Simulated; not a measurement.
# Ba2Ti2O6, r2SCAN +U: a self-consistent calculation at fixed positions

Program: an electronic-structure code (development build), plane waves with its own PAW datasets. The cell matches entry 9016624 of the Crystallography Open Database, at 1.045 times its volume per atom.

## Input

Lengths are in Å, energies in eV and positions fractional. Keys for the starting density, mixing and convergence are left out.

```yaml
crystal:
  lattice:
    - [4.06325656, 0.0, 0.0]
    - [0.02325804, 8.12647252, 0.0]
    - [0.01162902, 0.01159858, 4.06322611]
  atoms:
    - { symbol: Ba, position: [0.0, 0.0, 0.0] }
    - { symbol: Ba, position: [0.0, 0.5, 0.0] }
    - { symbol: Ti, position: [0.4893, 0.24465, 0.4893] }
    - { symbol: Ti, position: [0.4893, 0.74465, 0.4893] }
    - { symbol: O, position: [0.5113, 0.25565, 0.02] }
    - { symbol: O, position: [0.5113, 0.75565, 0.02] }
    - { symbol: O, position: [0.02, 0.25565, 0.5113] }
    - { symbol: O, position: [0.02, 0.75565, 0.5113] }
    - { symbol: O, position: [0.5113, 0.01, 0.5113] }
    - { symbol: O, position: [0.5113, 0.51, 0.5113] }
kpoints:
  mp_grid: { grid: [5, 3, 5], shift: [0.5, 0.0, 0.5] }
magnetization:
  spin_polarized: true
scf:
  occupations: { method: fermi_dirac }
hamiltonian:
  pseudopotentials: { kind: paw }
  xc: r2scan
  hubbard:
    projectors: all-electron-ortho-atomic
    sites: [{ species: Ti, l: d, u_eff: 6.54 }]
basis:
  ecutwfc: 500
```

## Result

- Free energy: -20356.7422 eV per cell, -2035.6742 eV per atom (its zero depends on the PAW datasets)
- Energy extrapolated to zero smearing: -20356.7422 eV per cell
- Valence electrons: 80
- k-points at the start of the run: 24
- Spin: collinear, with every site's spin moment under 0.01 μB

Electrons near each atom are the smooth valence density's integral over a sphere (radii in Å: Ba 1.40, Ti 1.40, O 0.95). The spheres may overlap, only waves up to 11 Å⁻¹ are summed, and the values aren't ionic charges.

| Atom | Electrons |
|---|---|
| Ba 1 | 7.41 |
| Ba 2 | 7.41 |
| Ti 3 | 11.45 |
| Ti 4 | 11.45 |
| O 5 | 5.76 |
| O 6 | 5.76 |
| O 7 | 5.76 |
| O 8 | 5.76 |
| O 9 | 5.76 |
| O 10 | 5.76 |

Long-wave Fourier components of the smooth valence density, as its integral over the cell times exp(-iG·r), in electrons:

| h k l | d, Å | Re | Im |
|---|---|---|---|
| 0 0 1 | 4.063 | -16.9 | -1.02 |
| 1 0 0 | 4.063 | -16.9 | -1.02 |
| 0 2 0 | 4.063 | -16.9 | -1.02 |
| 1 0 1 | 2.877 | 11.1 | 4.15 |
| 0 2 1 | 2.877 | 11.1 | 4.15 |
| 1 2 0 | 2.877 | 11.1 | 4.15 |
| 1 0 -1 | 2.869 | 10.9 | 0.00 |
| 0 2 -1 | 2.869 | 10.9 | 0.00 |
| 1 -2 0 | 2.869 | 10.9 | 0.00 |
| 1 2 1 | 2.353 | 14.3 | -8.35 |
| 1 2 -1 | 2.344 | 14.7 | -2.80 |
| 1 -2 -1 | 2.344 | 14.7 | 2.80 |
| 1 -2 1 | 2.344 | 14.7 | -2.80 |
| 0 0 2 | 2.032 | 30.0 | -2.09 |

This state isn't known to be the ground state.
